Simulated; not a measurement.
# Fe2Ge2Ce, PBE: a self-consistent calculation at fixed positions

Program: an electronic-structure code (development build), plane waves with its own PAW datasets. The cell is a known structure type with other elements put in, then strained and with its atoms displaced. It was generated, and needn't be a real material.

## Input

Lengths are in Å, energies in eV and positions fractional. Keys for the starting density, mixing and convergence are left out.

```yaml
crystal:
  lattice:
    - [4.144409, 0.037645, -0.00909]
    - [0.037645, 4.079398, 0.086224]
    - [-0.01233, 0.11696, 5.692195]
  atoms:
    - { symbol: Fe, position: [0.975812, 0.522933, 0.487322] }
    - { symbol: Fe, position: [0.511824, 0.995989, 0.495935] }
    - { symbol: Ge, position: [0.534508, 0.493446, 0.246064] }
    - { symbol: Ge, position: [0.508961, 0.511828, 0.763279] }
    - { symbol: Ce, position: [0.001684, 0.013484, 0.994545] }
kpoints:
  mp_grid: { grid: [4, 5, 3], shift: [0.5, 0.5, 0.0] }
magnetization:
  spin_polarized: false
scf:
  occupations: { method: fermi_dirac }
  lower_state_search: "off"
hamiltonian:
  pseudopotentials: { kind: paw }
  xc: pbe
basis:
  ecutwfc: 420
```

## Result

- Free energy: -24127.1161 eV per cell, -4825.4232 eV per atom (its zero depends on the PAW datasets)
- Energy extrapolated to zero smearing: -24126.9150 eV per cell
- Valence electrons: 72
- k-points at the start of the run: 30
- Spin: not polarised

Electrons near each atom are the smooth valence density's integral over a sphere (radii in Å: Fe 1.40, Ge 1.40, Ce 1.40). The spheres may overlap, only waves up to 11 Å⁻¹ are summed, and the values aren't ionic charges.

| Atom | Electrons |
|---|---|
| Fe 1 | 15.56 |
| Fe 2 | 15.58 |
| Ge 3 | 13.18 |
| Ge 4 | 13.08 |
| Ce 5 | 9.28 |

Long-wave Fourier components of the smooth valence density, as the integral over the cell of the density times exp(-iG·r), in electrons:

| h k l | d, Å | Re | Im |
|---|---|---|---|
| 0 0 1 | 5.688 | -18.7 | -1.26 |
| 1 0 0 | 4.144 | -15.4 | 6.02 |
| 0 1 0 | 4.076 | -15.4 | 2.01 |
| 0 1 1 | 3.381 | 3.10 | -1.58 |
| 1 0 -1 | 3.357 | 2.59 | -2.05 |
| 1 0 1 | 3.341 | 6.18 | -3.37 |
| 0 1 -1 | 3.250 | 4.85 | -3.28 |
| 1 1 0 | 2.933 | 0.60 | -2.89 |
| 1 -1 0 | 2.880 | 0.95 | -4.10 |
| 0 0 2 | 2.844 | 7.32 | 3.73 |
| 1 1 1 | 2.636 | 25.1 | 0.41 |
| 1 -1 -1 | 2.604 | 27.3 | 0.78 |
| 1 1 -1 | 2.579 | 25.3 | -2.08 |
| 1 -1 1 | 2.536 | 21.4 | 3.58 |

This state isn't known to be the ground state. Spin polarisation was switched off, and a magnetic state may lie much lower.
